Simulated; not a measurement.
# H8Ru2Mg4, a composed functional: a self-consistent calculation at fixed positions

Program: an electronic-structure code (development build), plane waves with its own PAW datasets. The cell matches entry 1539834 of the Crystallography Open Database, at 1.008 times its volume per atom.

## Input

Lengths are in Å, energies in eV and positions fractional. Keys for the starting density, mixing and convergence are left out.

```yaml
crystal:
  lattice:
    - [3.495268, 4.196728, 0.0]
    - [3.495268, -4.196728, 0.0]
    - [0.0, 0.0, -4.813452]
  atoms:
    - { symbol: H, position: [0.277, 0.723, 0.515] }
    - { symbol: H, position: [0.723, 0.277, 0.015] }
    - { symbol: H, position: [0.723, 0.277, 0.485] }
    - { symbol: H, position: [0.277, 0.723, 0.985] }
    - { symbol: Ru, position: [0.135, 0.865, 0.75] }
    - { symbol: Ru, position: [0.865, 0.135, 0.25] }
    - { symbol: H, position: [0.8779, 0.6541, 0.75] }
    - { symbol: H, position: [0.1221, 0.3459, 0.25] }
    - { symbol: H, position: [0.6541, 0.8779, 0.25] }
    - { symbol: H, position: [0.3459, 0.1221, 0.75] }
    - { symbol: Mg, position: [0.649, 0.931, 0.75] }
    - { symbol: Mg, position: [0.351, 0.069, 0.25] }
    - { symbol: Mg, position: [0.931, 0.649, 0.25] }
    - { symbol: Mg, position: [0.069, 0.351, 0.75] }
kpoints:
  mp_grid: { grid: [4, 4, 4], shift: [0.0, 0.0, 0.5] }
magnetization:
  spin_polarized: false
scf:
  occupations: { method: fermi_dirac, width: 0.0561 }
  lower_state_search: "off"
hamiltonian:
  pseudopotentials: { kind: paw }
  xc:
    exchange: { pbe: { weight: 1.0, kappa: 1.223, mu: 0.1719 } }
    correlation: pbe
basis:
  ecutwfc: 420
```

## Result

- Free energy: -19499.9087 eV per cell, -1392.8506 eV per atom (its zero depends on the PAW datasets)
- Energy extrapolated to zero smearing: -19499.9087 eV per cell
- Valence electrons: 80
- k-points at the start of the run: 14
- Spin: not polarised

Electrons near each atom are the smooth valence density's integral over a sphere (radii in Å: H 0.66, Ru 1.40, Mg 1.40). The spheres may overlap, only waves up to 11 Å⁻¹ are summed, and the values aren't ionic charges.

| Atom | Electrons |
|---|---|
| H 1 | 0.71 |
| H 2 | 0.71 |
| H 3 | 0.71 |
| H 4 | 0.71 |
| Ru 5 | 15.73 |
| Ru 6 | 15.73 |
| H 7 | 0.72 |
| H 8 | 0.72 |
| H 9 | 0.72 |
| H 10 | 0.72 |
| Mg 11 | 9.08 |
| Mg 12 | 9.08 |
| Mg 13 | 9.08 |
| Mg 14 | 9.08 |

Long-wave Fourier components of the smooth valence density, as the integral over the cell of the density times exp(-iG·r), in electrons:

| h k l | d, Å | Re | Im |
|---|---|---|---|
| 0 1 0 | 5.372 | 23.3 | 0.00 |
| 1 0 0 | 5.372 | 23.3 | 0.00 |
| 1 -1 0 | 4.197 | -12.3 | 0.00 |
| 0 1 1 | 3.585 | -11.4 | 0.00 |
| 0 1 -1 | 3.585 | 11.4 | 0.00 |
| 1 0 1 | 3.585 | 11.4 | 0.00 |
| 1 0 -1 | 3.585 | -11.4 | 0.00 |
| 1 1 0 | 3.495 | -4.44 | 0.00 |
| 1 -1 1 | 3.163 | -5.63 | 0.00 |
| 1 -1 -1 | 3.163 | 5.63 | 0.00 |
| 0 2 0 | 2.686 | -0.22 | 0.00 |
| 2 0 0 | 2.686 | -0.22 | 0.00 |
| 1 -2 0 | 2.598 | -18.5 | 0.00 |
| 2 -1 0 | 2.598 | -18.5 | 0.00 |

This state isn't known to be the ground state.
